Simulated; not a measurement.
# Ca7N2Tl2Au, r2SCAN: a self-consistent calculation at fixed positions

Program: an electronic-structure code (development build), plane waves with its own PAW datasets. The cell is a crystal's, with a point defect. It was generated, and needn't be a real material.

## Input

Lengths are in Å, energies in eV and positions fractional. Keys for the starting density, mixing and convergence are left out.

```yaml
crystal:
  lattice:
    - [4.910987, -0.049716, -0.052821]
    - [2.581105, -12.337369, 0.073382]
    - [0.052606, 0.039336, -4.803919]
  atoms:
    - { symbol: Ca, position: [0.996939, 0.013246, 0.039498] }
    - { symbol: "N", position: [0.063163, 0.801891, 0.996023] }
    - { symbol: "N", position: [0.886555, 0.19397, 0.014569] }
    - { symbol: Ca, position: [0.356708, 0.19718, 0.980595] }
    - { symbol: Ca, position: [0.544618, 0.807057, 0.031981] }
    - { symbol: Ca, position: [0.187937, 0.608406, 0.016976] }
    - { symbol: Ca, position: [0.777224, 0.380185, 0.946984] }
    - { symbol: Tl, position: [0.326864, 0.415224, 0.496548] }
    - { symbol: Au, position: [0.715699, 0.575849, 0.548584] }
    - { symbol: Tl, position: [0.532414, 0.992214, 0.541341] }
    - { symbol: Ca, position: [0.101941, 0.79345, 0.538459] }
    - { symbol: Ca, position: [0.915755, 0.22863, 0.484645] }
kpoints:
  mp_grid: { grid: [4, 2, 4], shift: [0.0, 0.0, 0.5] }
magnetization:
  spin_polarized: false
scf:
  occupations: { method: fermi_dirac }
  lower_state_search: "off"
hamiltonian:
  pseudopotentials: { kind: paw }
  xc: r2scan
basis:
  ecutwfc: 500
```

## Result

- Free energy: -49609.4990 eV per cell, -4134.1249 eV per atom (its zero depends on the PAW datasets)
- Energy extrapolated to zero smearing: -49609.3648 eV per cell
- Valence electrons: 125
- k-points at the start of the run: 16
- Spin: not polarised

Electrons near each atom are the smooth valence density's integral over a sphere (radii in Å: Ca 1.40, N 1.02, Tl 1.40, Au 1.40). The spheres may overlap, only waves up to 11 Å⁻¹ are summed, and the values aren't ionic charges.

| Atom | Electrons |
|---|---|
| Ca 1 | 8.55 |
| N 2 | 4.78 |
| N 3 | 4.85 |
| Ca 4 | 8.54 |
| Ca 5 | 8.50 |
| Ca 6 | 8.44 |
| Ca 7 | 8.57 |
| Tl 8 | 11.38 |
| Au 9 | 17.75 |
| Tl 10 | 11.38 |
| Ca 11 | 8.58 |
| Ca 12 | 8.57 |

Long-wave Fourier components of the smooth valence density, as its integral over the cell times exp(-iG·r), in electrons:

| h k l | d, Å | Re | Im |
|---|---|---|---|
| 0 1 0 | 12.309 | -5.91 | 1.12 |
| 0 2 0 | 6.155 | 1.14 | -1.91 |
| 1 1 0 | 4.834 | 5.50 | -6.77 |
| 0 0 1 | 4.803 | -3.56 | 7.17 |
| 1 0 0 | 4.796 | 2.27 | 5.74 |
| 0 1 -1 | 4.500 | 14.4 | 1.59 |
| 0 1 1 | 4.449 | 12.1 | -7.02 |
| 1 2 0 | 4.252 | -6.41 | 2.88 |
| 1 -1 0 | 4.175 | -0.23 | -3.60 |
| 0 3 0 | 4.103 | -5.70 | 7.52 |
| 0 2 -1 | 3.817 | -17.3 | -2.99 |
| 0 2 1 | 3.756 | -16.4 | 2.50 |
| 1 3 0 | 3.513 | -17.0 | 5.39 |
| 1 -2 0 | 3.441 | -17.6 | 10.9 |

This state isn't known to be the ground state.
